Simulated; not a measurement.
# Au4Al7Sn, PBE: a self-consistent calculation at fixed positions

Program: an electronic-structure code (development build), plane waves with its own PAW datasets. The cell is a crystal's, with a point defect. It was generated, and needn't be a real material.

## Input

Lengths are in Å, energies in eV and positions fractional. Keys for the starting density, mixing and convergence are left out.

```yaml
crystal:
  lattice:
    - [-6.251656, 0.04083, 0.0149]
    - [-0.0149, -0.012544, 6.255764]
    - [3.077548, 6.198923, 3.107888]
  atoms:
    - { symbol: Au, position: [0.013602, 0.996248, 0.013836] }
    - { symbol: Au, position: [0.492653, 0.50432, 0.995521] }
    - { symbol: Au, position: [0.756724, 0.740841, 0.498851] }
    - { symbol: Au, position: [0.252014, 0.24176, 0.510035] }
    - { symbol: Al, position: [0.880629, 0.120898, 0.252921] }
    - { symbol: Sn, position: [0.378279, 0.622149, 0.251536] }
    - { symbol: Al, position: [0.61111, 0.867813, 0.745873] }
    - { symbol: Al, position: [0.111752, 0.363074, 0.750152] }
    - { symbol: Al, position: [0.634033, 0.367971, 0.749335] }
    - { symbol: Al, position: [0.121919, 0.873223, 0.749238] }
    - { symbol: Al, position: [0.873394, 0.622707, 0.253499] }
    - { symbol: Al, position: [0.373357, 0.11507, 0.252582] }
kpoints:
  mp_grid: { grid: [3, 3, 3], shift: [0.5, 0.0, 0.0] }
magnetization:
  spin_polarized: false
scf:
  occupations: { method: fermi_dirac }
  lower_state_search: "off"
hamiltonian:
  pseudopotentials: { kind: paw }
  xc: pbe
basis:
  ecutwfc: 420
```

## Result

- Free energy: -62387.9225 eV per cell, -5198.9935 eV per atom (its zero depends on the PAW datasets)
- Energy extrapolated to zero smearing: -62387.8537 eV per cell
- Valence electrons: 111
- k-points at the start of the run: 14
- Spin: not polarised

Electrons near each atom are the smooth valence density's integral over a sphere (radii in Å: Au 1.40, Al 1.40, Sn 1.40). The spheres may overlap, only waves up to 11 Å⁻¹ are summed, and the values aren't ionic charges.

| Atom | Electrons |
|---|---|
| Au 1 | 18.08 |
| Au 2 | 18.04 |
| Au 3 | 18.08 |
| Au 4 | 18.06 |
| Al 5 | 1.96 |
| Sn 6 | 12.38 |
| Al 7 | 1.95 |
| Al 8 | 2.01 |
| Al 9 | 1.96 |
| Al 10 | 1.99 |
| Al 11 | 1.99 |
| Al 12 | 1.99 |

Long-wave Fourier components of the smooth valence density, as its integral over the cell times exp(-iG·r), in electrons:

| h k l | d, Å | Re | Im |
|---|---|---|---|
| 0 0 1 | 6.225 | -0.33 | -10.0 |
| 1 0 0 | 5.616 | -6.49 | -8.87 |
| 0 1 0 | 5.599 | -6.97 | 7.60 |
| 0 1 1 | 5.581 | 8.16 | 5.91 |
| 1 0 -1 | 5.557 | 5.30 | -7.36 |
| 1 1 0 | 4.433 | 9.18 | -2.02 |
| 1 -1 -1 | 4.411 | -9.08 | 2.50 |
| 1 1 1 | 3.622 | 53.8 | -9.89 |
| 1 -1 0 | 3.620 | 53.9 | 5.80 |
| 1 1 -1 | 3.600 | 53.5 | 10.2 |
| 1 -1 -2 | 3.579 | 53.3 | -8.06 |
| 1 0 1 | 3.479 | -5.37 | 2.81 |
| 0 1 -1 | 3.465 | -6.71 | -3.96 |
| 0 1 2 | 3.452 | 3.76 | -8.25 |

This state isn't known to be the ground state.
